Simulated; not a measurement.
# VK3O8C, r2SCAN: a self-consistent calculation at fixed positions

Program: an electronic-structure code (development build), plane waves with its own PAW datasets. The cell is strained, with displaced atoms. It was generated, and needn't be a real material.

## Input

Lengths are in Å, energies in eV and positions fractional. Keys for the starting density, mixing and convergence are left out.

```yaml
crystal:
  lattice:
    - [4.54641987, 4.69835478, 0.00090062]
    - [4.54615601, -4.69809935, 0.00155472]
    - [3.07150239, 0.00041722, -4.7515488]
  atoms:
    - { symbol: V, position: [0.41199571, 0.40784424, 0.81216704] }
    - { symbol: K, position: [0.01226156, 0.01291955, 0.71150649] }
    - { symbol: K, position: [0.76486461, 0.33696243, 0.15428635] }
    - { symbol: K, position: [0.33189539, 0.77072566, 0.1493296] }
    - { symbol: O, position: [0.30632456, 0.30199824, 0.14769819] }
    - { symbol: O, position: [0.66021182, 0.65348341, 0.72887251] }
    - { symbol: O, position: [0.66143338, 0.65421325, 0.34205042] }
    - { symbol: O, position: [0.92769007, 0.92076302, 0.30012373] }
    - { symbol: O, position: [0.44092604, 0.16812166, 0.70443793] }
    - { symbol: O, position: [0.1622663, 0.43852432, 0.70833278] }
    - { symbol: O, position: [0.64633654, 0.22319253, 0.73189291] }
    - { symbol: O, position: [0.2352964, 0.64262035, 0.73516221] }
    - { symbol: C, position: [0.75906189, 0.74788144, 0.45126359] }
kpoints:
  mp_grid: { grid: [3, 3, 4], shift: [0.5, 0.5, 0.5] }
magnetization:
  spin_polarized: false
scf:
  occupations: { method: fermi_dirac }
  lower_state_search: "off"
hamiltonian:
  pseudopotentials: { kind: paw }
  xc: r2scan
basis:
  ecutwfc: 500
```

## Result

- Free energy: -12347.2613 eV per cell, -949.7893 eV per atom (its zero depends on the PAW datasets)
- Energy extrapolated to zero smearing: -12347.2613 eV per cell
- Valence electrons: 92
- k-points at the start of the run: 18
- Spin: not polarised

Electrons near each atom are the smooth valence density's integral over a sphere (radii in Å: V 1.40, K 1.40, O 0.95, C 1.06). The spheres may overlap, only waves up to 11 Å⁻¹ are summed, and the values aren't ionic charges.

| Atom | Electrons |
|---|---|
| V 1 | 14.15 |
| K 2 | 7.81 |
| K 3 | 7.84 |
| K 4 | 7.84 |
| O 5 | 5.76 |
| O 6 | 5.95 |
| O 7 | 5.94 |
| O 8 | 5.91 |
| O 9 | 5.72 |
| O 10 | 5.67 |
| O 11 | 5.68 |
| O 12 | 5.66 |
| C 13 | 5.67 |

Long-wave Fourier components of the smooth valence density, as the integral over the cell of the density times exp(-iG·r), in electrons:

| h k l | d, Å | Re | Im |
|---|---|---|---|
| 0 1 0 | 5.927 | -13.1 | -3.89 |
| 1 0 0 | 5.927 | -12.9 | -3.39 |
| 1 0 1 | 4.831 | 5.67 | -17.4 |
| 0 1 1 | 4.831 | 6.47 | -16.5 |
| 0 0 1 | 4.752 | 1.36 | 16.3 |
| 1 -1 0 | 4.698 | 18.5 | -1.29 |
| 1 1 1 | 4.342 | -11.5 | 2.36 |
| 1 1 0 | 3.819 | 11.4 | 11.5 |
| 1 -1 1 | 3.341 | -7.47 | 4.05 |
| 1 -1 -1 | 3.341 | -5.69 | -3.73 |
| 2 0 1 | 3.189 | 7.17 | 21.5 |
| 0 2 1 | 3.188 | 7.98 | 21.9 |
| 0 1 -1 | 3.121 | -14.8 | -0.45 |
| 1 0 -1 | 3.121 | -14.8 | -0.67 |

This state isn't known to be the ground state.
